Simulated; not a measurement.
# ClMo, a composed functional: a self-consistent calculation at fixed positions

Program: an electronic-structure code (development build), plane waves with its own PAW datasets. The cell is a known structure type with other elements put in, at an estimated volume. It was generated, and needn't be a real material.

## Input

Lengths are in Å, energies in eV and positions fractional. Keys for the starting density, mixing and convergence are left out.

```yaml
crystal:
  lattice:
    - [3.41837516, 0.0, 0.0]
    - [0.0, 3.41837516, 0.0]
    - [0.0, 0.0, 3.41837516]
  atoms:
    - { symbol: Cl, position: [0.5, 0.5, 0.5] }
    - { symbol: Mo, position: [0.0, 0.0, 0.0] }
kpoints:
  mp_grid: { grid: [5, 5, 5], shift: [0.5, 0.5, 0.5] }
magnetization:
  spin_polarized: false
scf:
  occupations: { method: fermi_dirac, width: 0.0493 }
  lower_state_search: "off"
hamiltonian:
  pseudopotentials: { kind: paw }
  xc:
    exchange: { pbe: { weight: 1.0, kappa: 0.558, mu: 0.1269 } }
    correlation: pbesol
basis:
  ecutwfc: 420
```

## Result

- Free energy: -5955.4790 eV per cell, -2977.7395 eV per atom (its zero depends on the PAW datasets)
- Energy extrapolated to zero smearing: -5955.4660 eV per cell
- Valence electrons: 21
- k-points at the start of the run: 10
- Spin: not polarised

Electrons near each atom are the smooth valence density's integral over a sphere (radii in Å: Cl 1.28, Mo 1.40). The spheres may overlap, only waves up to 11 Å⁻¹ are summed, and the values aren't ionic charges.

| Atom | Electrons |
|---|---|
| Cl 1 | 6.10 |
| Mo 2 | 12.16 |

Long-wave Fourier components of the smooth valence density, as its integral over the cell times exp(-iG·r), in electrons:

| h k l | d, Å | Re | Im |
|---|---|---|---|
| 0 0 1 | 3.418 | 4.65 | 0.00 |
| 0 1 0 | 3.418 | 4.65 | 0.00 |
| 1 0 0 | 3.418 | 4.65 | 0.00 |
| 0 1 1 | 2.417 | 8.23 | 0.00 |
| 0 1 -1 | 2.417 | 8.23 | 0.00 |
| 1 0 1 | 2.417 | 8.23 | 0.00 |
| 1 0 -1 | 2.417 | 8.23 | 0.00 |
| 1 1 0 | 2.417 | 8.23 | 0.00 |
| 1 -1 0 | 2.417 | 8.23 | 0.00 |
| 1 1 1 | 1.974 | 2.97 | 0.00 |
| 1 1 -1 | 1.974 | 2.97 | 0.00 |
| 1 -1 1 | 1.974 | 2.97 | 0.00 |
| 1 -1 -1 | 1.974 | 2.97 | 0.00 |
| 0 0 2 | 1.709 | 3.95 | 0.00 |

This state isn't known to be the ground state.
